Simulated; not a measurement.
# O4Sr2Ge, r2SCAN with spin-orbit coupling: a self-consistent calculation at fixed positions

Program: an electronic-structure code (development build), plane waves with its own PAW datasets. The cell is a known structure type with other elements put in, at an estimated volume. It was generated, and needn't be a real material.

## Input

Lengths are in Å, energies in eV and positions fractional. Keys for the starting density, mixing and convergence are left out.

```yaml
crystal:
  lattice:
    - [0.0, 3.895114, 0.0]
    - [3.895114, 0.0, 0.0]
    - [1.947557, 1.947557, -6.044808]
  atoms:
    - { symbol: O, position: [0.153, 0.153, 0.694] }
    - { symbol: O, position: [0.847, 0.847, 0.306] }
    - { symbol: Sr, position: [0.353, 0.353, 0.294] }
    - { symbol: Sr, position: [0.647, 0.647, 0.706] }
    - { symbol: O, position: [0.0, 0.5, 0.0] }
    - { symbol: O, position: [0.5, 0.0, 0.0] }
    - { symbol: Ge, position: [0.0, 0.0, 0.0] }
kpoints:
  mp_grid: { grid: [5, 5, 3], shift: [0.0, 0.0, 0.0] }
magnetization:
  noncollinear: true
  spin_orbit: true
scf:
  occupations: { method: fermi_dirac }
hamiltonian:
  pseudopotentials: { kind: paw_fr }
  xc: r2scan
basis:
  ecutwfc: 500
```

## Result

- Free energy: -13684.1433 eV per cell, -1954.8776 eV per atom (its zero depends on the PAW datasets)
- Energy extrapolated to zero smearing: -13684.1433 eV per cell
- Valence electrons: 58
- k-points at the start of the run: 24
- Spin: spinor wavefunctions, with every site's spin moment under 0.01 μB

Electrons near each atom are the smooth valence density's integral over a sphere (radii in Å: O 0.95, Sr 1.40, Ge 1.40). The spheres may overlap, only waves up to 11 Å⁻¹ are summed, and the values aren't ionic charges.

| Atom | Electrons |
|---|---|
| O 1 | 5.75 |
| O 2 | 5.75 |
| Sr 3 | 8.11 |
| Sr 4 | 8.11 |
| O 5 | 5.80 |
| O 6 | 5.80 |
| Ge 7 | 14.32 |

Long-wave Fourier components of the smooth valence density, as the integral over the cell of the density times exp(-iG·r), in electrons:

| h k l | d, Å | Re | Im |
|---|---|---|---|
| 0 0 1 | 6.045 | 15.5 | 0.00 |
| 0 1 0 | 3.707 | 9.32 | 0.00 |
| 0 1 1 | 3.707 | 9.32 | 0.00 |
| 1 0 0 | 3.707 | 9.32 | 0.00 |
| 1 0 1 | 3.707 | 9.32 | 0.00 |
| 0 0 2 | 3.022 | 3.52 | 0.00 |
| 0 1 -1 | 2.801 | 8.58 | 0.00 |
| 1 0 -1 | 2.801 | 8.58 | 0.00 |
| 0 1 2 | 2.801 | 8.58 | 0.00 |
| 1 0 2 | 2.801 | 8.58 | 0.00 |
| 1 1 1 | 2.754 | 17.4 | 0.00 |
| 1 -1 0 | 2.754 | 17.4 | 0.00 |
| 1 1 0 | 2.506 | -4.24 | 0.00 |
| 1 1 2 | 2.506 | -4.24 | 0.00 |

This state isn't known to be the ground state.
